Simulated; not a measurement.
# PtCoF6, r2SCAN: a self-consistent calculation at fixed positions

Program: an electronic-structure code (development build), plane waves with its own PAW datasets. The cell is strained, with displaced atoms. It was generated, and needn't be a real material.

## Input

Lengths are in Å, energies in eV and positions fractional. Keys for the starting density, mixing and convergence are left out.

```yaml
crystal:
  lattice:
    - [4.942105, 0.002555, -0.014414]
    - [-2.46884, 4.211927, -0.001918]
    - [-0.014746, -2.8185, 4.542879]
  atoms:
    - { symbol: Pt, position: [0.005027, 0.012378, 0.001507] }
    - { symbol: Co, position: [0.500315, 0.004525, 0.486344] }
    - { symbol: F, position: [0.256244, 0.902496, 0.777542] }
    - { symbol: F, position: [0.848645, 0.108342, 0.775083] }
    - { symbol: F, position: [0.620897, 0.494887, 0.740765] }
    - { symbol: F, position: [0.781134, 0.143062, 0.248887] }
    - { symbol: F, position: [0.109509, 0.890922, 0.239411] }
    - { symbol: F, position: [0.350901, 0.478222, 0.248109] }
kpoints:
  mp_grid: { grid: [5, 5, 4], shift: [0.5, 0.0, 0.0] }
magnetization:
  spin_polarized: true
scf:
  occupations: { method: gaussian, width: 0.123 }
hamiltonian:
  pseudopotentials: { kind: paw }
  xc: r2scan
basis:
  ecutwfc: 500
```

## Result

- Free energy: -22522.2351 eV per cell, -2815.2794 eV per atom (its zero depends on the PAW datasets)
- Energy extrapolated to zero smearing: -22522.2351 eV per cell
- Valence electrons: 77
- k-points at the start of the run: 51
- Spin: collinear
- Total spin moment of the cell: about 3.0 μB

Electrons near each atom are the smooth valence density's integral over a sphere (radii in Å: Pt 1.40, Co 1.39, F 0.96). The spheres may overlap, only waves up to 11 Å⁻¹ are summed, and the values aren't ionic charges. The spin moments are the program's own, from other spheres that don't overlap.

| Atom | Electrons | Spin moment, μB |
|---|---|---|
| Pt 1 | 18.89 | 0.03 |
| Co 2 | 16.76 | 2.52 |
| F 3 | 6.84 | 0.03 |
| F 4 | 6.91 | 0.03 |
| F 5 | 6.80 | 0.05 |
| F 6 | 6.86 | 0.03 |
| F 7 | 6.88 | 0.04 |
| F 8 | 6.89 | 0.03 |

Long-wave Fourier components of the smooth valence density, as the integral over the cell of the density times exp(-iG·r), in electrons:

| h k l | d, Å | Re | Im |
|---|---|---|---|
| 0 0 1 | 4.537 | 1.72 | -1.48 |
| 1 -1 0 | 4.070 | 0.85 | 0.15 |
| 1 0 0 | 4.061 | 0.31 | -0.09 |
| 0 1 -1 | 4.030 | 2.63 | -0.10 |
| 1 0 -1 | 3.626 | 32.2 | 1.14 |
| 1 -1 1 | 3.607 | 30.5 | 0.80 |
| 0 1 0 | 3.575 | 31.2 | -3.53 |
| 1 -1 -1 | 2.663 | 15.3 | 0.89 |
| 0 1 -2 | 2.653 | 15.8 | -3.75 |
| 1 0 1 | 2.651 | 17.0 | -2.90 |
| 2 -1 0 | 2.471 | 6.23 | -0.49 |
| 1 1 -1 | 2.443 | 8.61 | -1.77 |
| 1 -2 1 | 2.441 | 5.25 | 2.18 |
| 1 0 -2 | 2.302 | -3.71 | 0.74 |

This state isn't known to be the ground state.
